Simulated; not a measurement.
# Y2Li2F8, PBE: a self-consistent calculation at fixed positions

Program: an electronic-structure code (development build), plane waves with its own PAW datasets. The cell matches entry 1531438 of the Crystallography Open Database, at 0.996 times its volume per atom.

## Input

Lengths are in Å, energies in eV and positions fractional. Keys for the starting density, mixing and convergence are left out.

```yaml
crystal:
  lattice:
    - [-0.439284, 0.0, 4.754291]
    - [5.035003, 0.0, 0.0]
    - [2.297859, 5.201885, 2.377146]
  atoms:
    - { symbol: "Y", position: [0.121, 0.371, 0.758] }
    - { symbol: "Y", position: [0.879, 0.629, 0.242] }
    - { symbol: Li, position: [0.638, 0.888, 0.724] }
    - { symbol: Li, position: [0.362, 0.112, 0.276] }
    - { symbol: F, position: [0.8398, 0.6408, 0.5924] }
    - { symbol: F, position: [0.5678, 0.2668, 0.5924] }
    - { symbol: F, position: [0.1602, 0.3592, 0.4076] }
    - { symbol: F, position: [0.4322, 0.7332, 0.4076] }
    - { symbol: F, position: [0.7243, 0.3983, 0.0634] }
    - { symbol: F, position: [0.2123, 0.0383, 0.0634] }
    - { symbol: F, position: [0.2757, 0.6017, 0.9366] }
    - { symbol: F, position: [0.7877, 0.9617, 0.9366] }
kpoints:
  mp_grid: { grid: [4, 4, 4], shift: [0.0, 0.0, 0.0] }
magnetization:
  spin_polarized: false
scf:
  occupations: { method: fermi_dirac, width: 0.1024 }
  lower_state_search: "off"
hamiltonian:
  pseudopotentials: { kind: paw }
  xc: pbe
basis:
  ecutwfc: 420
```

## Result

- Free energy: -14593.7521 eV per cell, -1216.1460 eV per atom (its zero depends on the PAW datasets)
- Energy extrapolated to zero smearing: -14593.7521 eV per cell
- Valence electrons: 84
- k-points at the start of the run: 24
- Spin: not polarised

Electrons near each atom are the smooth valence density's integral over a sphere (radii in Å: Y 1.40, Li 1.40, F 0.96). The spheres may overlap, only waves up to 11 Å⁻¹ are summed, and the values aren't ionic charges.

| Atom | Electrons |
|---|---|
| Y 1 | 9.33 |
| Y 2 | 9.33 |
| Li 3 | 4.16 |
| Li 4 | 4.16 |
| F 5 | 6.81 |
| F 6 | 6.81 |
| F 7 | 6.81 |
| F 8 | 6.81 |
| F 9 | 6.81 |
| F 10 | 6.81 |
| F 11 | 6.81 |
| F 12 | 6.81 |

Long-wave Fourier components of the smooth valence density, as the integral over the cell of the density times exp(-iG·r), in electrons:

| h k l | d, Å | Re | Im |
|---|---|---|---|
| 0 0 1 | 5.202 | 2.32 | 0.00 |
| 0 1 1 | 4.517 | 14.2 | 0.00 |
| 0 1 0 | 4.517 | -14.2 | 0.00 |
| 1 0 0 | 4.324 | 3.79 | 0.00 |
| 1 0 1 | 4.324 | 3.79 | 0.00 |
| 1 -1 -1 | 2.971 | 10.3 | 0.00 |
| 1 -1 1 | 2.971 | -10.3 | 0.00 |
| 0 1 2 | 2.852 | -4.83 | 0.00 |
| 0 1 -1 | 2.852 | 4.83 | 0.00 |
| 1 0 2 | 2.802 | 8.12 | 0.00 |
| 1 0 -1 | 2.802 | 8.12 | 0.00 |
| 1 1 0 | 2.788 | -10.9 | 0.00 |
| 1 1 2 | 2.788 | 10.9 | 0.00 |
| 0 0 2 | 2.601 | 10.2 | 0.00 |

This state isn't known to be the ground state.
